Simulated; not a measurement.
# Ba3In2Cl2O5, a composed functional: a self-consistent calculation at fixed positions

Program: an electronic-structure code (development build), plane waves with its own PAW datasets. The cell is a slab in vacuum. It was generated, and needn't be a real material.

## Input

Lengths are in Å, energies in eV and positions fractional. Keys for the starting density, mixing and convergence are left out.

```yaml
crystal:
  lattice:
    - [6.103888, 0.0, 0.0]
    - [-0.423045, -13.089723, 0.0]
    - [0.0, 0.0, 19.45605607]
  atoms:
    - { symbol: Ba, position: [0.59865, 0.983723, 0.46176614] }
    - { symbol: Ba, position: [0.120272, 0.616612, 0.56175852] }
    - { symbol: Ba, position: [0.624032, 0.280819, 0.50692497] }
    - { symbol: In, position: [0.121103, 0.136282, 0.4809206] }
    - { symbol: In, position: [0.111651, 0.832352, 0.43688197] }
    - { symbol: Cl, position: [0.111156, 0.370948, 0.51829842] }
    - { symbol: Cl, position: [0.622868, 0.532902, 0.54895131] }
    - { symbol: O, position: [0.360066, 0.123012, 0.56311804] }
    - { symbol: O, position: [0.86263, 0.13678, 0.56089634] }
    - { symbol: O, position: [0.377015, 0.775292, 0.50264451] }
    - { symbol: O, position: [0.870745, 0.777983, 0.5053208] }
    - { symbol: O, position: [0.120297, 0.98821, 0.45874103] }
kpoints:
  mp_grid: { grid: [3, 2, 1], shift: [0.0, 0.0, 0.0] }
magnetization:
  spin_polarized: false
scf:
  occupations: { method: fermi_dirac }
  lower_state_search: "off"
hamiltonian:
  pseudopotentials: { kind: paw }
  xc:
    exchange: { pbe: { weight: 1.0, kappa: 1.087, mu: 0.271 } }
    correlation: pbesol
efield:
  axis: 3
  dipole_correction: true
  amplitude: -0.036
basis:
  ecutwfc: 420
```

## Result

- Free energy: -34425.8011 eV per cell, -2868.8168 eV per atom (its zero depends on the PAW datasets)
- Energy extrapolated to zero smearing: -34425.6709 eV per cell
- Valence electrons: 100
- k-points at the start of the run: 4
- Spin: not polarised

Electrons near each atom are the smooth valence density's integral over a sphere (radii in Å: Ba 1.40, In 1.40, Cl 1.28, O 0.95). The spheres may overlap, only waves up to 11 Å⁻¹ are summed, and the values aren't ionic charges.

| Atom | Electrons |
|---|---|
| Ba 1 | 7.28 |
| Ba 2 | 7.28 |
| Ba 3 | 7.33 |
| In 4 | 11.59 |
| In 5 | 11.53 |
| Cl 6 | 6.20 |
| Cl 7 | 6.20 |
| O 8 | 5.41 |
| O 9 | 5.42 |
| O 10 | 5.42 |
| O 11 | 5.44 |
| O 12 | 5.64 |

Long-wave Fourier components of the smooth valence density, as its integral over the cell times exp(-iG·r), in electrons:

| h k l | d, Å | Re | Im |
|---|---|---|---|
| 0 0 1 | 19.456 | -94.8 | 1.77 |
| 0 1 0 | 13.090 | 19.8 | -0.57 |
| 0 1 1 | 10.861 | -13.9 | -7.54 |
| 0 1 -1 | 10.861 | -23.7 | 9.58 |
| 0 0 2 | 9.728 | 80.6 | -3.01 |
| 0 1 2 | 7.808 | 7.35 | 13.3 |
| 0 1 -2 | 7.808 | 24.6 | -17.6 |
| 0 2 0 | 6.545 | -6.74 | -7.82 |
| 0 0 3 | 6.485 | -60.8 | 3.30 |
| 0 2 1 | 6.203 | 16.7 | 7.38 |
| 0 2 -1 | 6.203 | -2.86 | 6.58 |
| 1 0 0 | 6.101 | 15.0 | -13.9 |
| 1 0 1 | 5.821 | -17.0 | 9.89 |
| 1 0 -1 | 5.821 | -11.0 | 15.9 |

This state isn't known to be the ground state.
